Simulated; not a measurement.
# Mg2N3B, HSE06: a self-consistent calculation at fixed positions

Program: an electronic-structure code (development build), plane waves with its own PAW datasets. The cell is a crystal's, with a point defect. It was generated, and needn't be a real material.

## Input

Lengths are in Å, energies in eV and positions fractional. Keys for the starting density, mixing and convergence are left out.

```yaml
crystal:
  lattice:
    - [3.137425, -0.006748, -0.008022]
    - [-0.006836, 3.164021, -0.00286]
    - [-0.019971, -0.007028, 7.747829]
  atoms:
    - { symbol: Mg, position: [0.966273, 0.01226, 0.013262] }
    - { symbol: Mg, position: [0.488412, 0.5191, 0.738384] }
    - { symbol: "N", position: [0.50307, 0.444523, 0.000472] }
    - { symbol: "N", position: [0.971376, 0.062272, 0.337899] }
    - { symbol: "N", position: [0.001512, 0.02957, 0.658937] }
    - { symbol: B, position: [0.985906, 0.980025, 0.502017] }
kpoints:
  mp_grid: { grid: [4, 4, 1], shift: [0, 0, 0] }
magnetization:
  spin_polarized: false
scf:
  occupations: { method: fermi_dirac, width: 0.0304 }
hamiltonian:
  pseudopotentials: { kind: paw }
  xc: hse06
total_charge: -1
basis:
  ecutwfc: 420
```

## Result

The hybrid ran on the mesh above. Its free energy and density were then corrected to a 6×6×3 mesh, by adding the change that a PBE run showed between the two meshes.

- Free energy: -5149.5209 eV per cell, -858.2535 eV per atom (its zero depends on the PAW datasets)
- Valence electrons: 39
- k-points at the start of the run: 10
- Spin: not polarised

Electrons near each atom are the smooth valence density's integral over a sphere (radii in Å: Mg 1.40, N 1.02, B 1.15). The spheres may overlap, only waves up to 11 Å⁻¹ are summed, and the values aren't ionic charges.

| Atom | Electrons |
|---|---|
| Mg 1 | 9.35 |
| Mg 2 | 9.40 |
| N 3 | 4.85 |
| N 4 | 4.96 |
| N 5 | 5.38 |
| B 6 | 5.08 |

Long-wave Fourier components of the smooth valence density, as its integral over the cell times exp(-iG·r), in electrons:

| h k l | d, Å | Re | Im |
|---|---|---|---|
| 0 0 1 | 7.748 | 5.75 | 8.30 |
| 0 0 2 | 3.874 | 2.28 | -2.44 |
| 0 1 0 | 3.164 | 4.81 | -2.94 |
| 1 0 0 | 3.137 | 4.82 | 1.81 |
| 0 1 -1 | 2.931 | 0.76 | 6.28 |
| 0 1 1 | 2.927 | -2.07 | -8.17 |
| 1 0 -1 | 2.913 | -2.25 | 8.56 |
| 1 0 1 | 2.903 | 0.12 | -6.21 |
| 0 0 3 | 2.583 | 16.0 | -7.88 |
| 0 1 -2 | 2.453 | 8.17 | -0.94 |
| 0 1 2 | 2.448 | 9.09 | -2.09 |
| 1 0 -2 | 2.444 | 8.63 | 2.14 |
| 1 0 2 | 2.432 | 8.00 | 1.35 |
| 1 -1 0 | 2.233 | 19.5 | 3.79 |

This state isn't known to be the ground state.
